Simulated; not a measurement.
# Mo2Hg2O8, r2SCAN: a self-consistent calculation at fixed positions

Program: an electronic-structure code (development build), plane waves with its own PAW datasets. The cell is a known structure type with other elements put in, at an estimated volume. It was generated, and needn't be a real material.

## Input

Lengths are in Å, energies in eV and positions fractional. Keys for the starting density, mixing and convergence are left out.

```yaml
crystal:
  lattice:
    - [0.0, 6.09258792, 0.0]
    - [5.76971216, -3.04629345, 0.0]
    - [2.05579246, 0.0, -4.7960643]
  atoms:
    - { symbol: Mo, position: [0.1868, 0.0, 0.75] }
    - { symbol: Mo, position: [0.8132, 0.0, 0.25] }
    - { symbol: Hg, position: [0.5, 0.5, 0.0] }
    - { symbol: Hg, position: [0.0, 0.5, 0.5] }
    - { symbol: O, position: [0.1884, 0.1932, 0.9709] }
    - { symbol: O, position: [0.9952, 0.8068, 0.5291] }
    - { symbol: O, position: [0.8116, 0.8068, 0.0291] }
    - { symbol: O, position: [0.0048, 0.1932, 0.4709] }
    - { symbol: O, position: [0.4811, 0.2302, 0.5277] }
    - { symbol: O, position: [0.2509, 0.7698, 0.9723] }
    - { symbol: O, position: [0.5189, 0.7698, 0.4723] }
    - { symbol: O, position: [0.7491, 0.2302, 0.0277] }
kpoints:
  mp_grid: { grid: [4, 4, 4], shift: [0.0, 0.0, 0.5] }
magnetization:
  spin_polarized: false
scf:
  occupations: { method: methfessel_paxton, width: 0.0727 }
  lower_state_search: "off"
hamiltonian:
  pseudopotentials: { kind: paw }
  xc: r2scan
basis:
  ecutwfc: 500
```

## Result

- Free energy: -42137.4113 eV per cell, -3511.4509 eV per atom (its zero depends on the PAW datasets)
- Energy extrapolated to zero smearing: -42137.4113 eV per cell
- Valence electrons: 116
- k-points at the start of the run: 20
- Spin: not polarised

Electrons near each atom are the smooth valence density's integral over a sphere (radii in Å: Mo 1.40, Hg 1.40, O 0.95). The spheres may overlap, only waves up to 11 Å⁻¹ are summed, and the values aren't ionic charges.

| Atom | Electrons |
|---|---|
| Mo 1 | 13.69 |
| Mo 2 | 13.69 |
| Hg 3 | 18.51 |
| Hg 4 | 18.51 |
| O 5 | 5.73 |
| O 6 | 5.73 |
| O 7 | 5.73 |
| O 8 | 5.73 |
| O 9 | 5.69 |
| O 10 | 5.69 |
| O 11 | 5.69 |
| O 12 | 5.69 |

Long-wave Fourier components of the smooth valence density, as its integral over the cell times exp(-iG·r), in electrons:

| h k l | d, Å | Re | Im |
|---|---|---|---|
| 0 1 0 | 5.303 | -1.22 | 0.00 |
| 1 -1 0 | 5.283 | 12.6 | 0.00 |
| 1 0 0 | 5.283 | 12.6 | 0.00 |
| 1 -1 -1 | 3.959 | 5.26 | 0.00 |
| 1 0 1 | 3.959 | -5.26 | 0.00 |
| 1 0 -1 | 3.248 | -41.1 | 0.00 |
| 1 -1 1 | 3.248 | 41.1 | 0.00 |
| 1 -2 -1 | 3.102 | -39.6 | 0.00 |
| 1 1 1 | 3.102 | 39.6 | 0.00 |
| 1 -2 0 | 3.058 | 8.79 | 0.00 |
| 1 1 0 | 3.058 | 8.79 | 0.00 |
| 2 -1 0 | 3.046 | -30.7 | 0.00 |
| 0 2 0 | 2.651 | 7.34 | 0.00 |
| 2 -2 0 | 2.642 | 15.2 | 0.00 |

This state isn't known to be the ground state.
